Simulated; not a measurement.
# NaPdCd2F6, a composed functional: a self-consistent calculation at fixed positions

Program: an electronic-structure code (development build), plane waves with its own PAW datasets. The cell is a known structure type with other elements put in, at an estimated volume. It was generated, and needn't be a real material.

## Input

Lengths are in Å, energies in eV and positions fractional. Keys for the starting density, mixing and convergence are left out.

```yaml
crystal:
  lattice:
    - [0.0, 3.896617, 3.896617]
    - [3.896617, 0.0, 3.896617]
    - [3.896617, 3.896617, 0.0]
  atoms:
    - { symbol: Na, position: [0.5, 0.5, 0.5] }
    - { symbol: Pd, position: [0.0, 0.0, 0.0] }
    - { symbol: Cd, position: [0.25, 0.25, 0.25] }
    - { symbol: Cd, position: [0.75, 0.75, 0.75] }
    - { symbol: F, position: [0.766, 0.234, 0.234] }
    - { symbol: F, position: [0.234, 0.766, 0.234] }
    - { symbol: F, position: [0.234, 0.766, 0.766] }
    - { symbol: F, position: [0.766, 0.234, 0.766] }
    - { symbol: F, position: [0.234, 0.234, 0.766] }
    - { symbol: F, position: [0.766, 0.766, 0.234] }
kpoints:
  mp_grid: { grid: [4, 4, 4], shift: [0.0, 0.0, 0.0] }
magnetization:
  spin_polarized: false
scf:
  occupations: { method: gaussian, width: 0.229 }
  lower_state_search: "off"
hamiltonian:
  pseudopotentials: { kind: paw }
  xc: { exchange: slater, correlation: lda }
basis:
  ecutwfc: 420
```

## Result

- Free energy: -29304.9395 eV per cell, -2930.4940 eV per atom (its zero depends on the PAW datasets)
- Energy extrapolated to zero smearing: -29304.8511 eV per cell
- Valence electrons: 109
- k-points at the start of the run: 8
- Spin: not polarised

Electrons near each atom are the smooth valence density's integral over a sphere (radii in Å: Na 1.40, Pd 1.40, Cd 1.40, F 0.96). The spheres may overlap, only waves up to 11 Å⁻¹ are summed, and the values aren't ionic charges.

| Atom | Electrons |
|---|---|
| Na 1 | 9.09 |
| Pd 2 | 19.40 |
| Cd 3 | 18.56 |
| Cd 4 | 18.56 |
| F 5 | 6.76 |
| F 6 | 6.76 |
| F 7 | 6.76 |
| F 8 | 6.76 |
| F 9 | 6.76 |
| F 10 | 6.76 |

Long-wave Fourier components of the smooth valence density, as its integral over the cell times exp(-iG·r), in electrons:

| h k l | d, Å | Re | Im |
|---|---|---|---|
| 0 1 0 | 4.499 | 10.4 | 0.00 |
| 1 0 0 | 4.499 | 10.4 | 0.00 |
| 0 0 1 | 4.499 | 10.4 | 0.00 |
| 1 1 1 | 4.499 | 10.4 | 0.00 |
| 1 1 0 | 3.897 | 2.02 | 0.00 |
| 0 1 1 | 3.897 | 2.02 | 0.00 |
| 1 0 1 | 3.897 | 2.02 | 0.00 |
| 1 -1 0 | 2.755 | 32.4 | 0.00 |
| 1 2 1 | 2.755 | 32.4 | 0.00 |
| 2 1 1 | 2.755 | 32.4 | 0.00 |
| 0 1 -1 | 2.755 | 32.4 | 0.00 |
| 1 0 -1 | 2.755 | 32.4 | 0.00 |
| 1 1 2 | 2.755 | 32.4 | 0.00 |
| 1 2 0 | 2.350 | 2.31 | 0.00 |

This state isn't known to be the ground state.
